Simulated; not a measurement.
# Cd2P2Li4, PBE: a self-consistent calculation at fixed positions

Program: an electronic-structure code (development build), plane waves with its own PAW datasets. The cell is a known structure type with other elements put in, at an estimated volume. It was generated, and needn't be a real material.

## Input

Lengths are in Å, energies in eV and positions fractional. Keys for the starting density, mixing and convergence are left out.

```yaml
crystal:
  lattice:
    - [4.340065, 0.0, 0.0]
    - [-2.170032, 3.758609, 0.0]
    - [0.0, 0.0, 8.264575]
  atoms:
    - { symbol: Cd, position: [0.0, 0.0, 0.25] }
    - { symbol: Cd, position: [0.0, 0.0, 0.75] }
    - { symbol: P, position: [0.6667, 0.3333, 0.25] }
    - { symbol: P, position: [0.3334, 0.6667, 0.75] }
    - { symbol: Li, position: [0.6667, 0.3333, 0.5846] }
    - { symbol: Li, position: [0.3334, 0.6667, 0.0846] }
    - { symbol: Li, position: [0.6667, 0.3333, 0.9154] }
    - { symbol: Li, position: [0.3333, 0.6666, 0.4154] }
kpoints:
  mp_grid: { grid: [5, 5, 2], shift: [0.0, 0.0, 0.0] }
magnetization:
  spin_polarized: false
scf:
  occupations: { method: fermi_dirac }
  lower_state_search: "off"
hamiltonian:
  pseudopotentials: { kind: paw }
  xc: pbe
basis:
  ecutwfc: 420
```

## Result

- Free energy: -18841.0481 eV per cell, -2355.1310 eV per atom (its zero depends on the PAW datasets)
- Energy extrapolated to zero smearing: -18840.9850 eV per cell
- Valence electrons: 62
- k-points at the start of the run: 26
- Spin: not polarised

Electrons near each atom are the smooth valence density's integral over a sphere (radii in Å: Cd 1.40, P 1.39, Li 1.40). The spheres may overlap, only waves up to 11 Å⁻¹ are summed, and the values aren't ionic charges.

| Atom | Electrons |
|---|---|
| Cd 1 | 18.95 |
| Cd 2 | 18.95 |
| P 3 | 4.57 |
| P 4 | 4.57 |
| Li 5 | 2.67 |
| Li 6 | 2.67 |
| Li 7 | 2.67 |
| Li 8 | 2.67 |

Long-wave Fourier components of the smooth valence density, as its integral over the cell times exp(-iG·r), in electrons:

| h k l | d, Å | Re | Im |
|---|---|---|---|
| 0 0 2 | 4.132 | -33.6 | 0.00 |
| 0 1 0 | 3.759 | 23.8 | 0.00 |
| 1 0 0 | 3.759 | 23.8 | 0.00 |
| 1 -1 0 | 3.759 | 23.8 | 0.00 |
| 0 1 1 | 3.421 | -0.59 | 0.00 |
| 0 1 -1 | 3.421 | 0.59 | 0.00 |
| 1 0 1 | 3.421 | 0.59 | 0.00 |
| 1 0 -1 | 3.421 | -0.59 | 0.00 |
| 1 -1 1 | 3.421 | -0.59 | 0.00 |
| 1 -1 -1 | 3.421 | 0.59 | 0.00 |
| 0 1 2 | 2.780 | -25.6 | 0.00 |
| 0 1 -2 | 2.780 | -25.6 | 0.00 |
| 1 0 2 | 2.780 | -25.6 | 0.00 |
| 1 0 -2 | 2.780 | -25.6 | 0.00 |

This state isn't known to be the ground state.
